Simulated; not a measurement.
# Co2Ag2S2, PBE: a self-consistent calculation at fixed positions

Program: an electronic-structure code (development build), plane waves with its own PAW datasets. The cell is a known structure type with other elements put in, then strained and with its atoms displaced. It was generated, and needn't be a real material.

## Input

Lengths are in Å, energies in eV and positions fractional. Keys for the starting density, mixing and convergence are left out.

```yaml
crystal:
  lattice:
    - [3.880662, 0.021629, 0.052268]
    - [0.021444, 3.864661, 0.009398]
    - [0.080344, 0.01457, 5.947847]
  atoms:
    - { symbol: Co, position: [0.235519, 0.726558, 0.076478] }
    - { symbol: Co, position: [0.762855, 0.254346, 0.877124] }
    - { symbol: Ag, position: [0.262301, 0.290824, 0.422426] }
    - { symbol: Ag, position: [0.751928, 0.753031, 0.525507] }
    - { symbol: S, position: [0.228149, 0.240383, 0.873013] }
    - { symbol: S, position: [0.719995, 0.732499, 0.11337] }
kpoints:
  mp_grid: { grid: [5, 5, 3], shift: [0.0, 0.5, 0.5] }
magnetization:
  spin_polarized: false
scf:
  occupations: { method: fermi_dirac }
  lower_state_search: "off"
hamiltonian:
  pseudopotentials: { kind: paw }
  xc: pbe
basis:
  ecutwfc: 420
```

## Result

- Free energy: -27235.1673 eV per cell, -4539.1945 eV per atom (its zero depends on the PAW datasets)
- Energy extrapolated to zero smearing: -27235.1157 eV per cell
- Valence electrons: 84
- k-points at the start of the run: 38
- Spin: not polarised

Electrons near each atom are the smooth valence density's integral over a sphere (radii in Å: Co 1.39, Ag 1.40, S 1.32). The spheres may overlap, only waves up to 11 Å⁻¹ are summed, and the values aren't ionic charges.

| Atom | Electrons |
|---|---|
| Co 1 | 17.80 |
| Co 2 | 17.73 |
| Ag 3 | 18.06 |
| Ag 4 | 18.09 |
| S 5 | 6.27 |
| S 6 | 6.10 |

Long-wave Fourier components of the smooth valence density, as its integral over the cell times exp(-iG·r), in electrons:

| h k l | d, Å | Re | Im |
|---|---|---|---|
| 0 0 1 | 5.946 | 0.34 | -1.24 |
| 1 0 0 | 3.879 | 1.30 | 0.03 |
| 0 1 0 | 3.864 | -6.09 | 0.30 |
| 1 0 1 | 3.290 | -17.2 | -2.13 |
| 0 1 1 | 3.247 | 11.7 | 3.13 |
| 0 1 -1 | 3.233 | -10.3 | -2.07 |
| 1 0 -1 | 3.210 | 21.9 | -4.82 |
| 0 0 2 | 2.973 | 26.8 | 8.72 |
| 1 1 0 | 2.753 | -3.42 | 4.65 |
| 1 -1 0 | 2.723 | 3.48 | 3.91 |
| 1 1 1 | 2.520 | 39.0 | 3.06 |
| 1 -1 1 | 2.490 | -34.9 | -6.33 |
| 1 1 -1 | 2.477 | 31.3 | -8.30 |
| 1 -1 -1 | 2.461 | -36.1 | 5.26 |

This state isn't known to be the ground state.
